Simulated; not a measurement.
# NiAu2, PBE +U: a self-consistent calculation at fixed positions

Program: an electronic-structure code (development build), plane waves with its own PAW datasets. The cell is a known structure type with other elements put in, then strained and with its atoms displaced. It was generated, and needn't be a real material.

## Input

Lengths are in Å, energies in eV and positions fractional. Keys for the starting density, mixing and convergence are left out.

```yaml
crystal:
  lattice:
    - [-0.000623, 3.385329, -0.000957]
    - [3.385125, -0.000623, -0.000883]
    - [1.693326, 1.693518, -4.123959]
  atoms:
    - { symbol: Ni, position: [0.952776, 0.982334, 0.045118] }
    - { symbol: Au, position: [0.329023, 0.362852, 0.335167] }
    - { symbol: Au, position: [0.644665, 0.645396, 0.627899] }
kpoints:
  mp_grid: { grid: [6, 6, 5], shift: [0.5, 0.5, 0.5] }
magnetization:
  spin_polarized: false
scf:
  occupations: { method: methfessel_paxton, width: 0.0102 }
hamiltonian:
  pseudopotentials: { kind: paw }
  xc: pbe
  hubbard:
    projectors: all-electron-ortho-atomic
    sites: [{ species: Ni, l: d, u_eff: 2.35 }]
basis:
  ecutwfc: 420
```

## Result

- Free energy: -32136.1256 eV per cell, -10712.0419 eV per atom (its zero depends on the PAW datasets)
- Energy extrapolated to zero smearing: -32136.1256 eV per cell
- Valence electrons: 56
- k-points at the start of the run: 90
- Spin: not polarised

Electrons near each atom are the smooth valence density's integral over a sphere (radii in Å: Ni 1.38, Au 1.40). The spheres may overlap, only waves up to 11 Å⁻¹ are summed, and the values aren't ionic charges.

| Atom | Electrons |
|---|---|
| Ni 1 | 17.61 |
| Au 2 | 18.06 |
| Au 3 | 18.03 |

Eigenvalues of the Hubbard occupation matrices (for one spin):

- Ni 1 3d: 0.87 0.89 0.90 0.91 0.95

Long-wave Fourier components of the smooth valence density, as its integral over the cell times exp(-iG·r), in electrons:

| h k l | d, Å | Re | Im |
|---|---|---|---|
| 0 0 1 | 4.123 | -2.69 | -6.36 |
| 1 0 1 | 3.132 | 5.99 | -1.43 |
| 0 1 1 | 3.132 | 8.08 | -2.92 |
| 1 0 0 | 3.131 | 0.07 | 2.99 |
| 0 1 0 | 3.131 | -1.48 | 1.95 |
| 1 -1 0 | 2.394 | 29.9 | 4.20 |
| 1 1 1 | 2.393 | 28.9 | 4.46 |
| 1 0 2 | 2.135 | 24.8 | 1.64 |
| 0 1 2 | 2.134 | 23.9 | -1.96 |
| 1 0 -1 | 2.133 | 24.8 | 5.56 |
| 0 1 -1 | 2.133 | 25.7 | 2.06 |
| 1 1 2 | 2.071 | -1.33 | -5.32 |
| 1 -1 1 | 2.070 | 3.19 | -2.82 |
| 1 -1 -1 | 2.070 | -0.60 | 5.00 |

This state isn't known to be the ground state.
